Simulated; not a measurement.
# Pd4Na2O6, r2SCAN: a self-consistent calculation at fixed positions

Program: an electronic-structure code (development build), plane waves with its own PAW datasets. The cell is a known structure type with other elements put in, at an estimated volume. It was generated, and needn't be a real material.

## Input

Lengths are in Å, energies in eV and positions fractional. Keys for the starting density, mixing and convergence are left out.

```yaml
crystal:
  lattice:
    - [2.809684, 4.866514, 0.0]
    - [-2.809684, 4.866514, 0.0]
    - [-2.809684, 1.622168, 5.791475]
  atoms:
    - { symbol: Pd, position: [0.0, 0.5, 0.0] }
    - { symbol: Pd, position: [0.5, 0.0, 0.0] }
    - { symbol: Pd, position: [0.5, 0.5, 0.0] }
    - { symbol: Pd, position: [0.0, 0.0, 0.0] }
    - { symbol: Na, position: [0.1686, 0.6628, 0.5058] }
    - { symbol: Na, position: [0.8314, 0.3372, 0.4942] }
    - { symbol: O, position: [0.1224, 0.7552, 0.8497] }
    - { symbol: O, position: [0.1224, 0.2727, 0.8497] }
    - { symbol: O, position: [0.6049, 0.2727, 0.8497] }
    - { symbol: O, position: [0.8776, 0.2448, 0.1503] }
    - { symbol: O, position: [0.3951, 0.7273, 0.1503] }
    - { symbol: O, position: [0.8776, 0.7273, 0.1503] }
kpoints:
  mp_grid: { grid: [4, 4, 3], shift: [0.0, 0.0, 0.5] }
magnetization:
  spin_polarized: false
scf:
  occupations: { method: gaussian, width: 0.1543 }
  lower_state_search: "off"
hamiltonian:
  pseudopotentials: { kind: paw }
  xc: r2scan
basis:
  ecutwfc: 500
```

## Result

- Free energy: -34319.1798 eV per cell, -2859.9316 eV per atom (its zero depends on the PAW datasets)
- Energy extrapolated to zero smearing: -34319.1781 eV per cell
- Valence electrons: 126
- k-points at the start of the run: 17
- Spin: not polarised

Electrons near each atom are the smooth valence density's integral over a sphere (radii in Å: Pd 1.40, Na 1.40, O 0.95). The spheres may overlap, only waves up to 11 Å⁻¹ are summed, and the values aren't ionic charges.

| Atom | Electrons |
|---|---|
| Pd 1 | 19.12 |
| Pd 2 | 19.12 |
| Pd 3 | 19.12 |
| Pd 4 | 19.02 |
| Na 5 | 8.23 |
| Na 6 | 8.23 |
| O 7 | 6.00 |
| O 8 | 6.00 |
| O 9 | 6.00 |
| O 10 | 6.00 |
| O 11 | 6.00 |
| O 12 | 6.00 |

Long-wave Fourier components of the smooth valence density, as its integral over the cell times exp(-iG·r), in electrons:

| h k l | d, Å | Re | Im |
|---|---|---|---|
| 0 0 1 | 5.792 | 66.7 | 0.00 |
| 0 1 1 | 4.686 | 14.2 | 0.00 |
| 1 0 0 | 4.686 | 14.2 | 0.00 |
| 1 1 0 | 4.686 | 14.2 | 0.00 |
| 1 1 1 | 4.246 | -10.5 | 0.00 |
| 0 1 0 | 4.246 | -10.5 | 0.00 |
| 1 0 -1 | 4.246 | -10.5 | 0.00 |
| 0 1 2 | 3.241 | 2.68 | 0.00 |
| 1 0 1 | 3.241 | 2.68 | 0.00 |
| 1 1 -1 | 3.241 | 2.68 | 0.00 |
| 0 0 2 | 2.896 | 49.0 | 0.00 |
| 0 1 -1 | 2.828 | -0.81 | 0.00 |
| 1 0 -2 | 2.828 | -0.81 | 0.00 |
| 1 1 2 | 2.828 | -0.81 | 0.00 |

This state isn't known to be the ground state.
